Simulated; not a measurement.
# Rh4Ca2B4, PBE: a self-consistent calculation at fixed positions

Program: an electronic-structure code (development build), plane waves with its own PAW datasets. The cell is a known structure type with other elements put in, at an estimated volume. It was generated, and needn't be a real material.

## Input

Lengths are in Å, energies in eV and positions fractional. Keys for the starting density, mixing and convergence are left out.

```yaml
crystal:
  lattice:
    - [0.0, 4.636907, 2.954616]
    - [0.0, -4.636907, 2.954616]
    - [5.26493, 0.0, -2.954616]
  atoms:
    - { symbol: Rh, position: [0.3699, 0.3699, 0.7398] }
    - { symbol: Rh, position: [0.6301, 0.6301, 0.2602] }
    - { symbol: Rh, position: [0.3801, 0.8801, 0.7602] }
    - { symbol: Rh, position: [0.1199, 0.6199, 0.2398] }
    - { symbol: Ca, position: [0.0, 0.0, 0.0] }
    - { symbol: Ca, position: [0.75, 0.25, 0.5] }
    - { symbol: B, position: [0.328, 0.672, 0.0] }
    - { symbol: B, position: [0.672, 0.328, 0.0] }
    - { symbol: B, position: [0.422, 0.578, 0.5] }
    - { symbol: B, position: [0.078, 0.922, 0.5] }
kpoints:
  mp_grid: { grid: [4, 4, 4], shift: [0.5, 0.5, 0.5] }
magnetization:
  spin_polarized: false
scf:
  occupations: { method: fermi_dirac }
  lower_state_search: "off"
hamiltonian:
  pseudopotentials: { kind: paw }
  xc: pbe
basis:
  ecutwfc: 420
```

## Result

- Free energy: -29875.0239 eV per cell, -2987.5024 eV per atom (its zero depends on the PAW datasets)
- Energy extrapolated to zero smearing: -29874.9849 eV per cell
- Valence electrons: 100
- k-points at the start of the run: 15
- Spin: not polarised

Electrons near each atom are the smooth valence density's integral over a sphere (radii in Å: Rh 1.40, Ca 1.40, B 1.15). The spheres may overlap, only waves up to 11 Å⁻¹ are summed, and the values aren't ionic charges.

| Atom | Electrons |
|---|---|
| Rh 1 | 16.77 |
| Rh 2 | 16.77 |
| Rh 3 | 16.77 |
| Rh 4 | 16.77 |
| Ca 5 | 8.46 |
| Ca 6 | 8.46 |
| B 7 | 3.08 |
| B 8 | 3.08 |
| B 9 | 3.08 |
| B 10 | 3.08 |

Long-wave Fourier components of the smooth valence density, as its integral over the cell times exp(-iG·r), in electrons:

| h k l | d, Å | Re | Im |
|---|---|---|---|
| 0 1 0 | 4.505 | -13.4 | 13.4 |
| 0 1 -1 | 4.505 | -13.4 | -13.4 |
| 1 0 0 | 4.505 | -13.4 | -13.4 |
| 1 0 -1 | 4.505 | -13.4 | 13.4 |
| 1 -1 1 | 3.480 | 5.62 | 0.00 |
| 1 -1 -1 | 3.480 | 5.62 | 0.00 |
| 0 1 1 | 2.870 | 20.1 | 20.1 |
| 0 1 -2 | 2.870 | 20.1 | -20.1 |
| 1 0 1 | 2.870 | 20.1 | -20.1 |
| 1 0 -2 | 2.870 | 20.1 | 20.1 |
| 1 -2 0 | 2.651 | -5.89 | 5.89 |
| 1 -2 1 | 2.651 | -5.89 | -5.89 |
| 2 -1 0 | 2.651 | -5.89 | 5.89 |
| 2 -1 -1 | 2.651 | -5.89 | -5.89 |

This state isn't known to be the ground state.
